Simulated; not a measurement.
# PbSiS4Li2, a composed functional: a self-consistent calculation at fixed positions

Program: an electronic-structure code (development build), plane waves with its own PAW datasets. The cell is a known structure type with other elements put in, at an estimated volume. It was generated, and needn't be a real material.

## Input

Lengths are in Å, energies in eV and positions fractional. Keys for the starting density, mixing and convergence are left out.

```yaml
crystal:
  lattice:
    - [-3.242805, 3.242805, 3.858264]
    - [3.242805, -3.242805, 3.858264]
    - [3.242805, 3.242805, -3.858264]
  atoms:
    - { symbol: Pb, position: [0.0, 0.0, 0.0] }
    - { symbol: Si, position: [0.5, 0.5, 0.0] }
    - { symbol: S, position: [0.4654, 0.4654, 0.606] }
    - { symbol: S, position: [0.5346, 0.1406, 0.0] }
    - { symbol: S, position: [0.8594, 0.8594, 0.394] }
    - { symbol: S, position: [0.1406, 0.5346, 0.0] }
    - { symbol: Li, position: [0.75, 0.25, 0.5] }
    - { symbol: Li, position: [0.25, 0.75, 0.5] }
kpoints:
  mp_grid: { grid: [4, 4, 4], shift: [0.0, 0.0, 0.0] }
magnetization:
  spin_polarized: false
scf:
  occupations: { method: fermi_dirac }
  lower_state_search: "off"
hamiltonian:
  pseudopotentials: { kind: paw }
  xc: { exchange: rpbe, correlation: vwn5 }
basis:
  ecutwfc: 420
```

## Result

- Free energy: -16786.9203 eV per cell, -2098.3650 eV per atom (its zero depends on the PAW datasets)
- Energy extrapolated to zero smearing: -16786.9203 eV per cell
- Valence electrons: 48
- k-points at the start of the run: 13
- Spin: not polarised

Electrons near each atom are the smooth valence density's integral over a sphere (radii in Å: Pb 1.40, Si 1.40, S 1.32, Li 1.40). The spheres may overlap, only waves up to 11 Å⁻¹ are summed, and the values aren't ionic charges.

| Atom | Electrons |
|---|---|
| Pb 1 | 11.80 |
| Si 2 | 3.76 |
| S 3 | 5.47 |
| S 4 | 5.47 |
| S 5 | 5.47 |
| S 6 | 5.47 |
| Li 7 | 2.85 |
| Li 8 | 2.85 |

Long-wave Fourier components of the smooth valence density, as its integral over the cell times exp(-iG·r), in electrons:

| h k l | d, Å | Re | Im |
|---|---|---|---|
| 0 1 0 | 4.965 | 5.17 | 0.00 |
| 0 1 -1 | 4.965 | 5.17 | 0.00 |
| 1 0 0 | 4.965 | 5.17 | 0.00 |
| 1 0 -1 | 4.965 | 5.17 | 0.00 |
| 0 0 1 | 4.586 | 9.71 | 0.00 |
| 1 -1 0 | 4.586 | 9.71 | 0.00 |
| 1 1 -1 | 3.858 | -0.17 | 0.00 |
| 1 -1 1 | 3.243 | 3.42 | 0.00 |
| 1 -1 -1 | 3.243 | 3.42 | 0.00 |
| 2 0 -1 | 2.952 | 11.5 | -8.48 |
| 0 2 -1 | 2.952 | 11.5 | -8.48 |
| 1 1 0 | 2.952 | 11.5 | 8.48 |
| 1 1 -2 | 2.952 | 11.5 | 8.48 |
| 0 1 1 | 2.715 | 7.23 | -4.60 |

This state isn't known to be the ground state.
